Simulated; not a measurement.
# Sr2MoMgO6, PBEsol +U: a self-consistent calculation at fixed positions

Program: an electronic-structure code (development build), plane waves with its own PAW datasets. The cell matches entry 4001302 of the Crystallography Open Database, at 0.966 times its volume per atom.

## Input

Lengths are in Å, energies in eV and positions fractional. Keys for the starting density, mixing and convergence are left out.

```yaml
crystal:
  lattice:
    - [-2.74933818, 2.75177985, 3.91417627]
    - [2.75312426, -2.75051453, 3.91417627]
    - [2.74970393, 2.75051453, -3.91417627]
  atoms:
    - { symbol: Sr, position: [0.2477, 0.7505, 0.501] }
    - { symbol: Sr, position: [0.7523, 0.2495, 0.499] }
    - { symbol: Mo, position: [0.0, 0.0, 0.0] }
    - { symbol: Mg, position: [0.5, 0.5, 0.0] }
    - { symbol: O, position: [0.25133, 0.23293, 0.9946] }
    - { symbol: O, position: [0.74867, 0.76707, 0.0054] }
    - { symbol: O, position: [0.20984, 0.26875, 0.48759] }
    - { symbol: O, position: [0.79016, 0.73125, 0.51241] }
    - { symbol: O, position: [0.27428, 0.78411, 0.04285] }
    - { symbol: O, position: [0.72572, 0.21589, 0.95715] }
kpoints:
  mp_grid: { grid: [4, 4, 5], shift: [0.0, 0.0, 0.0] }
magnetization:
  spin_polarized: true
scf:
  occupations: { method: tetrahedron }
hamiltonian:
  pseudopotentials: { kind: paw }
  xc: pbesol
  hubbard:
    projectors: all-electron-ortho-atomic
    sites: [{ species: Mo, l: d, u_eff: 3.58 }]
basis:
  ecutwfc: 420
```

## Result

- Free energy: -17166.4203 eV per cell, -1716.6420 eV per atom (its zero depends on the PAW datasets)
- Valence electrons: 80
- k-points at the start of the run: 42
- Spin: collinear, with every site's spin moment under 0.01 μB

Electrons near each atom are the smooth valence density's integral over a sphere (radii in Å: Sr 1.40, Mo 1.40, Mg 1.40, O 0.95). The spheres may overlap, only waves up to 11 Å⁻¹ are summed, and the values aren't ionic charges.

| Atom | Electrons |
|---|---|
| Sr 1 | 8.08 |
| Sr 2 | 8.08 |
| Mo 3 | 13.86 |
| Mg 4 | 10.23 |
| O 5 | 5.74 |
| O 6 | 5.74 |
| O 7 | 5.75 |
| O 8 | 5.75 |
| O 9 | 5.74 |
| O 10 | 5.74 |

Eigenvalues of the Hubbard occupation matrices (spin up; spin down):

- Mo 3 4d: 0.40 0.40 0.40 0.42 0.42; 0.40 0.40 0.40 0.42 0.42

Long-wave Fourier components of the smooth valence density, as the integral over the cell of the density times exp(-iG·r), in electrons:

| h k l | d, Å | Re | Im |
|---|---|---|---|
| 0 1 0 | 4.503 | 4.09 | 0.00 |
| 1 0 0 | 4.502 | 3.03 | 0.00 |
| 0 1 -1 | 4.501 | 4.21 | 0.00 |
| 1 0 -1 | 4.501 | 0.51 | 0.00 |
| 1 1 -1 | 3.914 | 15.4 | 0.00 |
| 0 0 1 | 3.891 | 15.0 | 0.00 |
| 1 -1 0 | 3.891 | 14.6 | 0.00 |
| 1 1 0 | 2.760 | 13.0 | 0.00 |
| 0 2 -1 | 2.760 | 13.3 | 0.00 |
| 2 0 -1 | 2.759 | 12.7 | 0.00 |
| 1 1 -2 | 2.759 | 13.4 | 0.00 |
| 1 -1 -1 | 2.751 | 14.2 | 0.00 |
| 1 -1 1 | 2.751 | 14.5 | 0.00 |
| 1 2 -1 | 2.358 | -0.12 | 0.00 |

This state isn't known to be the ground state.
